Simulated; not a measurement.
# Pt2Na2Te6, r2SCAN: a self-consistent calculation at fixed positions

Program: an electronic-structure code (development build), plane waves with its own PAW datasets. The cell is a known structure type with other elements put in, at an estimated volume. It was generated, and needn't be a real material.

## Input

Lengths are in Å, energies in eV and positions fractional. Keys for the starting density, mixing and convergence are left out.

```yaml
crystal:
  lattice:
    - [3.898303, 0.0, 0.0]
    - [1.949151, -6.468475, 0.0]
    - [0.0, 0.0, -9.514515]
  atoms:
    - { symbol: Pt, position: [0.0, 0.0, 0.0] }
    - { symbol: Pt, position: [0.0, 0.0, 0.5] }
    - { symbol: Na, position: [0.254, 0.492, 0.75] }
    - { symbol: Na, position: [0.746, 0.508, 0.25] }
    - { symbol: Te, position: [0.9276, 0.1448, 0.75] }
    - { symbol: Te, position: [0.0724, 0.8552, 0.25] }
    - { symbol: Te, position: [0.6273, 0.7454, 0.9424] }
    - { symbol: Te, position: [0.3727, 0.2546, 0.4424] }
    - { symbol: Te, position: [0.3727, 0.2546, 0.0576] }
    - { symbol: Te, position: [0.6273, 0.7454, 0.5576] }
kpoints:
  mp_grid: { grid: [5, 3, 2], shift: [0.5, 0.5, 0.5] }
magnetization:
  spin_polarized: false
scf:
  occupations: { method: fermi_dirac }
  lower_state_search: "off"
hamiltonian:
  pseudopotentials: { kind: paw }
  xc: r2scan
basis:
  ecutwfc: 500
```

## Result

- Free energy: -70022.7106 eV per cell, -7002.2711 eV per atom (its zero depends on the PAW datasets)
- Energy extrapolated to zero smearing: -70022.5973 eV per cell
- Valence electrons: 150
- k-points at the start of the run: 8
- Spin: not polarised

Electrons near each atom are the smooth valence density's integral over a sphere (radii in Å: Pt 1.40, Na 1.40, Te 1.40). The spheres may overlap, only waves up to 11 Å⁻¹ are summed, and the values aren't ionic charges.

| Atom | Electrons |
|---|---|
| Pt 1 | 17.36 |
| Pt 2 | 17.36 |
| Na 3 | 8.35 |
| Na 4 | 8.35 |
| Te 5 | 14.23 |
| Te 6 | 14.23 |
| Te 7 | 14.20 |
| Te 8 | 14.20 |
| Te 9 | 14.20 |
| Te 10 | 14.20 |

Long-wave Fourier components of the smooth valence density, as its integral over the cell times exp(-iG·r), in electrons:

| h k l | d, Å | Re | Im |
|---|---|---|---|
| 0 1 0 | 6.468 | 31.1 | 0.00 |
| 0 1 1 | 5.349 | 3.05 | 0.00 |
| 0 1 -1 | 5.349 | -3.05 | 0.00 |
| 0 0 2 | 4.757 | 26.1 | 0.00 |
| 0 1 2 | 3.832 | 25.7 | 0.00 |
| 0 1 -2 | 3.832 | 25.7 | 0.00 |
| 1 0 0 | 3.732 | 14.1 | 0.00 |
| 1 1 0 | 3.732 | 14.2 | 0.00 |
| 1 0 1 | 3.475 | -6.02 | 0.00 |
| 1 0 -1 | 3.475 | 6.02 | 0.00 |
| 1 1 1 | 3.475 | 6.02 | 0.00 |
| 1 1 -1 | 3.475 | -6.02 | 0.00 |
| 0 2 0 | 3.234 | -8.16 | 0.00 |
| 0 2 1 | 3.062 | 17.7 | 0.00 |

This state isn't known to be the ground state.
